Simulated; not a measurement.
# Y2Ir4, a composed functional +U: a self-consistent calculation at fixed positions

Program: an electronic-structure code (development build), plane waves with its own PAW datasets. The cell is a known structure type with other elements put in, then strained and with its atoms displaced. It was generated, and needn't be a real material.

## Input

Lengths are in Å, energies in eV and positions fractional. Keys for the starting density, mixing and convergence are left out.

```yaml
crystal:
  lattice:
    - [-0.133912, 3.802019, 3.710813]
    - [3.778297, -0.009827, 3.586728]
    - [3.840433, 3.740069, -0.071962]
  atoms:
    - { symbol: "Y", position: [0.006524, 0.003004, 0.990851] }
    - { symbol: "Y", position: [0.222696, 0.273261, 0.225973] }
    - { symbol: Ir, position: [0.628771, 0.588555, 0.633219] }
    - { symbol: Ir, position: [0.116705, 0.636612, 0.628293] }
    - { symbol: Ir, position: [0.620208, 0.619573, 0.147786] }
    - { symbol: Ir, position: [0.627057, 0.147868, 0.644648] }
kpoints:
  mp_grid: { grid: [4, 4, 4], shift: [0.0, 0.0, 0.0] }
magnetization:
  spin_polarized: false
scf:
  occupations: { method: gaussian, width: 0.067 }
  lower_state_search: "off"
hamiltonian:
  pseudopotentials: { kind: paw }
  xc: { exchange: { rpw86: 0.5, pbe: 0.5 }, correlation: pbe }
  hubbard:
    projectors: all-electron-ortho-atomic
    sites: [{ species: "Y", l: d, u_eff: 3.03 }]
basis:
  ecutwfc: 420
```

## Result

- Free energy: -55628.7336 eV per cell, -9271.4556 eV per atom (its zero depends on the PAW datasets)
- Energy extrapolated to zero smearing: -55628.7301 eV per cell
- Valence electrons: 90
- k-points at the start of the run: 36
- Spin: not polarised

Electrons near each atom are the smooth valence density's integral over a sphere (radii in Å: Y 1.40, Ir 1.40). The spheres may overlap, only waves up to 11 Å⁻¹ are summed, and the values aren't ionic charges.

| Atom | Electrons |
|---|---|
| Y 1 | 8.93 |
| Y 2 | 8.97 |
| Ir 3 | 16.39 |
| Ir 4 | 16.15 |
| Ir 5 | 16.20 |
| Ir 6 | 16.39 |

Eigenvalues of the Hubbard occupation matrices (for one spin):

- Y 1 4d: 0.19 0.19 0.20 0.24 0.25
- Y 2 4d: 0.19 0.20 0.21 0.24 0.25

Long-wave Fourier components of the smooth valence density, as its integral over the cell times exp(-iG·r), in electrons:

| h k l | d, Å | Re | Im |
|---|---|---|---|
| 1 0 0 | 4.483 | -9.40 | 11.6 |
| 0 0 1 | 4.387 | -9.51 | 12.1 |
| 0 1 0 | 4.290 | -15.0 | 7.79 |
| 1 1 1 | 4.279 | -17.1 | -5.86 |
| 0 1 1 | 3.872 | 5.54 | -0.04 |
| 1 0 1 | 3.775 | -1.22 | -1.87 |
| 1 1 0 | 3.681 | 5.23 | -0.41 |
| 1 0 -1 | 2.739 | 9.22 | -1.36 |
| 1 -1 0 | 2.728 | 8.75 | -3.25 |
| 1 1 2 | 2.679 | 8.19 | -1.23 |
| 2 1 1 | 2.653 | 8.19 | -2.84 |
| 0 1 -1 | 2.618 | 8.19 | -1.04 |
| 1 2 1 | 2.602 | 9.87 | -0.99 |
| 1 -1 -1 | 2.368 | 9.72 | 17.9 |

This state isn't known to be the ground state.
